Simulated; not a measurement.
# Ba2Cd2Sb2F2, PBE: a self-consistent calculation at fixed positions

Program: an electronic-structure code (development build), plane waves with its own PAW datasets. The cell is strained, with displaced atoms. It was generated, and needn't be a real material.

## Input

Lengths are in Å, energies in eV and positions fractional. Keys for the starting density, mixing and convergence are left out.

```yaml
crystal:
  lattice:
    - [4.487025, -0.005951, 0.121683]
    - [-0.005951, 4.545295, -0.018259]
    - [0.258822, -0.038837, 9.977128]
  atoms:
    - { symbol: Ba, position: [0.252419, 0.176004, 0.335935] }
    - { symbol: Ba, position: [0.649466, 0.72443, 0.656741] }
    - { symbol: Cd, position: [0.258332, 0.686816, 0.004183] }
    - { symbol: Cd, position: [0.818343, 0.256691, 0.014567] }
    - { symbol: Sb, position: [0.33305, 0.236013, 0.806487] }
    - { symbol: Sb, position: [0.782038, 0.8085, 0.184073] }
    - { symbol: F, position: [0.293233, 0.729174, 0.487718] }
    - { symbol: F, position: [0.779319, 0.235198, 0.505698] }
kpoints:
  mp_grid: { grid: [4, 4, 2], shift: [0.5, 0.0, 0.5] }
magnetization:
  spin_polarized: false
scf:
  occupations: { method: cold, width: 0.0783 }
  lower_state_search: "off"
hamiltonian:
  pseudopotentials: { kind: paw }
  xc: pbe
basis:
  ecutwfc: 420
```

## Result

- Free energy: -43000.6115 eV per cell, -5375.0764 eV per atom (its zero depends on the PAW datasets)
- Energy extrapolated to zero smearing: -43000.6115 eV per cell
- Valence electrons: 104
- k-points at the start of the run: 16
- Spin: not polarised

Electrons near each atom are the smooth valence density's integral over a sphere (radii in Å: Ba 1.40, Cd 1.40, Sb 1.40, F 0.96). The spheres may overlap, only waves up to 11 Å⁻¹ are summed, and the values aren't ionic charges.

| Atom | Electrons |
|---|---|
| Ba 1 | 7.39 |
| Ba 2 | 7.45 |
| Cd 3 | 18.78 |
| Cd 4 | 18.80 |
| Sb 5 | 13.24 |
| Sb 6 | 13.31 |
| F 7 | 6.70 |
| F 8 | 6.67 |

Long-wave Fourier components of the smooth valence density, as its integral over the cell times exp(-iG·r), in electrons:

| h k l | d, Å | Re | Im |
|---|---|---|---|
| 0 0 1 | 9.966 | 25.7 | -2.40 |
| 0 0 2 | 4.983 | 23.7 | -4.72 |
| 0 1 0 | 4.545 | -0.37 | -1.49 |
| 1 0 0 | 4.482 | -1.60 | -1.10 |
| 1 0 1 | 4.171 | 18.1 | -10.6 |
| 0 1 -1 | 4.148 | -16.4 | 4.03 |
| 0 1 1 | 4.123 | 5.64 | -6.51 |
| 1 0 -1 | 4.009 | -4.00 | 9.79 |
| 1 0 2 | 3.424 | 30.8 | -4.50 |
| 0 1 -2 | 3.371 | -26.9 | -0.11 |
| 0 1 2 | 3.345 | 6.73 | 0.84 |
| 0 0 3 | 3.322 | 7.01 | -6.75 |
| 1 0 -2 | 3.248 | -13.6 | 3.04 |
| 1 -1 0 | 3.195 | -12.6 | 11.4 |

This state isn't known to be the ground state.
